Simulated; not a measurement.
# Nb2MnBa3O9, PBEsol: a self-consistent calculation at fixed positions

Program: an electronic-structure code (development build), plane waves with its own PAW datasets. The cell is a slab in vacuum. It was generated, and needn't be a real material.

## Input

Lengths are in Å, energies in eV and positions fractional. Keys for the starting density, mixing and convergence are left out.

```yaml
crystal:
  lattice:
    - [5.907229, 0.0, 0.0]
    - [-0.009131, 7.281913, 0.0]
    - [0.0, 0.0, 21.27826485]
  atoms:
    - { symbol: Nb, position: [0.464609, 0.17861, 0.4388912] }
    - { symbol: Nb, position: [0.965105, 0.821848, 0.51713099] }
    - { symbol: Mn, position: [0.47286, 0.512043, 0.59950819] }
    - { symbol: Ba, position: [0.467236, 0.012581, 0.60053134] }
    - { symbol: Ba, position: [0.454012, 0.663099, 0.44017465] }
    - { symbol: Ba, position: [0.971218, 0.334225, 0.51816036] }
    - { symbol: O, position: [0.727891, 0.000301, 0.47894768] }
    - { symbol: O, position: [0.972798, 0.989108, 0.59852677] }
    - { symbol: O, position: [0.223334, 0.00542, 0.47658255] }
    - { symbol: O, position: [0.21631, 0.325056, 0.40348589] }
    - { symbol: O, position: [0.468125, 0.327234, 0.51516503] }
    - { symbol: O, position: [0.708637, 0.320683, 0.39946866] }
    - { symbol: O, position: [0.96128, 0.681479, 0.44202042] }
    - { symbol: O, position: [0.200764, 0.679976, 0.55889748] }
    - { symbol: O, position: [0.732238, 0.681681, 0.55996609] }
kpoints:
  mp_grid: { grid: [3, 3, 1], shift: [0.5, 0.5, 0.0] }
magnetization:
  spin_polarized: false
scf:
  occupations: { method: fermi_dirac }
  lower_state_search: "off"
hamiltonian:
  pseudopotentials: { kind: paw }
  xc: pbesol
efield:
  axis: 3
  dipole_correction: true
  amplitude: -0.239
basis:
  ecutwfc: 420
```

## Result

- Free energy: -35500.3233 eV per cell, -2366.6882 eV per atom (its zero depends on the PAW datasets)
- Energy extrapolated to zero smearing: -35500.0312 eV per cell
- Valence electrons: 125
- k-points at the start of the run: 5
- Spin: not polarised

Electrons near each atom are the smooth valence density's integral over a sphere (radii in Å: Nb 1.40, Mn 1.40, Ba 1.40, O 0.95). The spheres may overlap, only waves up to 11 Å⁻¹ are summed, and the values aren't ionic charges.

| Atom | Electrons |
|---|---|
| Nb 1 | 11.76 |
| Nb 2 | 11.97 |
| Mn 3 | 13.98 |
| Ba 4 | 7.31 |
| Ba 5 | 7.32 |
| Ba 6 | 7.34 |
| O 7 | 5.62 |
| O 8 | 5.52 |
| O 9 | 5.63 |
| O 10 | 5.52 |
| O 11 | 5.63 |
| O 12 | 5.51 |
| O 13 | 5.60 |
| O 14 | 5.61 |
| O 15 | 5.62 |

Long-wave Fourier components of the smooth valence density, as its integral over the cell times exp(-iG·r), in electrons:

| h k l | d, Å | Re | Im |
|---|---|---|---|
| 0 0 1 | 21.278 | -112 | 6.18 |
| 0 0 2 | 10.639 | 79.3 | -8.72 |
| 0 1 0 | 7.282 | -2.03 | 0.63 |
| 0 0 3 | 7.093 | -38.4 | 6.29 |
| 0 1 1 | 6.890 | -9.10 | -1.65 |
| 0 1 -1 | 6.890 | 10.5 | -1.76 |
| 0 1 2 | 6.009 | 19.2 | 5.27 |
| 0 1 -2 | 6.009 | -13.5 | 3.11 |
| 1 0 0 | 5.907 | -12.7 | -2.94 |
| 1 0 1 | 5.692 | 9.35 | 0.01 |
| 1 0 -1 | 5.692 | 9.10 | 4.62 |
| 0 0 4 | 5.320 | 3.06 | -0.43 |
| 1 0 2 | 5.165 | -0.25 | 1.61 |
| 1 0 -2 | 5.165 | -0.73 | -2.98 |

This state isn't known to be the ground state.
